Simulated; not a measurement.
# Ba2CaWO6, a composed functional: a self-consistent calculation at fixed positions

Program: an electronic-structure code (development build), plane waves with its own PAW datasets. The cell matches entry 1563079 of the Crystallography Open Database, at 1.038 times its volume per atom.

## Input

Lengths are in Å, energies in eV and positions fractional. Keys for the starting density, mixing and convergence are left out.

```yaml
crystal:
  lattice:
    - [0.0, 6.01232, 0.0]
    - [6.01232, 0.0, 0.0]
    - [3.00616, 3.00616, -4.253756]
  atoms:
    - { symbol: Ba, position: [0.75, 0.25, 0.5] }
    - { symbol: Ba, position: [0.25, 0.75, 0.5] }
    - { symbol: Ca, position: [0.0, 0.0, 0.0] }
    - { symbol: W, position: [0.5, 0.5, 0.0] }
    - { symbol: O, position: [0.2733, 0.2733, 0.4534] }
    - { symbol: O, position: [0.7267, 0.7267, 0.5466] }
    - { symbol: O, position: [0.2793, 0.26188, 0.0] }
    - { symbol: O, position: [0.26188, 0.7207, 0.0] }
    - { symbol: O, position: [0.7207, 0.73812, 0.0] }
    - { symbol: O, position: [0.73812, 0.2793, 0.0] }
kpoints:
  mp_grid: { grid: [2, 2, 3], shift: [0, 0, 0] }
magnetization:
  spin_polarized: false
scf:
  occupations: { method: fermi_dirac }
hamiltonian:
  pseudopotentials: { kind: paw }
  xc:
    exchange: hjs_pbesol
    correlation: pbesol
    exx: { coeff: 0.278, omega: 0.196 }
basis:
  ecutwfc: 420
```

## Result

The hybrid ran on the mesh above. Its free energy and density were then corrected to a 4×4×4 mesh, by adding the change that a PBEsol run showed between the two meshes.

- Free energy: -27274.7663 eV per cell, -2727.4766 eV per atom (its zero depends on the PAW datasets)
- Valence electrons: 80
- k-points at the start of the run: 8
- Spin: not polarised

Electrons near each atom are the smooth valence density's integral over a sphere (radii in Å: Ba 1.40, Ca 1.40, W 1.40, O 0.95). The spheres may overlap, only waves up to 11 Å⁻¹ are summed, and the values aren't ionic charges.

| Atom | Electrons |
|---|---|
| Ba 1 | 7.30 |
| Ba 2 | 7.30 |
| Ca 3 | 8.69 |
| W 4 | 13.22 |
| O 5 | 5.74 |
| O 6 | 5.74 |
| O 7 | 5.73 |
| O 8 | 5.73 |
| O 9 | 5.73 |
| O 10 | 5.73 |

Long-wave Fourier components of the smooth valence density, as the integral over the cell of the density times exp(-iG·r), in electrons:

| h k l | d, Å | Re | Im |
|---|---|---|---|
| 0 1 0 | 4.910 | -7.14 | 0.00 |
| 1 0 0 | 4.910 | -7.14 | 0.00 |
| 0 1 1 | 4.910 | -7.14 | 0.00 |
| 1 0 1 | 4.910 | -7.14 | 0.00 |
| 0 0 1 | 4.254 | 16.7 | 0.00 |
| 1 1 1 | 4.251 | 16.5 | 0.00 |
| 1 -1 0 | 4.251 | 16.5 | 0.00 |
| 1 1 0 | 3.007 | 11.0 | 0.00 |
| 1 -1 1 | 3.007 | 11.0 | 0.00 |
| 1 -1 -1 | 3.007 | 11.0 | 0.00 |
| 1 1 2 | 3.007 | 11.0 | 0.00 |
| 0 2 1 | 3.006 | 11.1 | 0.00 |
| 2 0 1 | 3.006 | 11.1 | 0.00 |
| 0 1 2 | 2.565 | 0.50 | 0.00 |

This state isn't known to be the ground state.
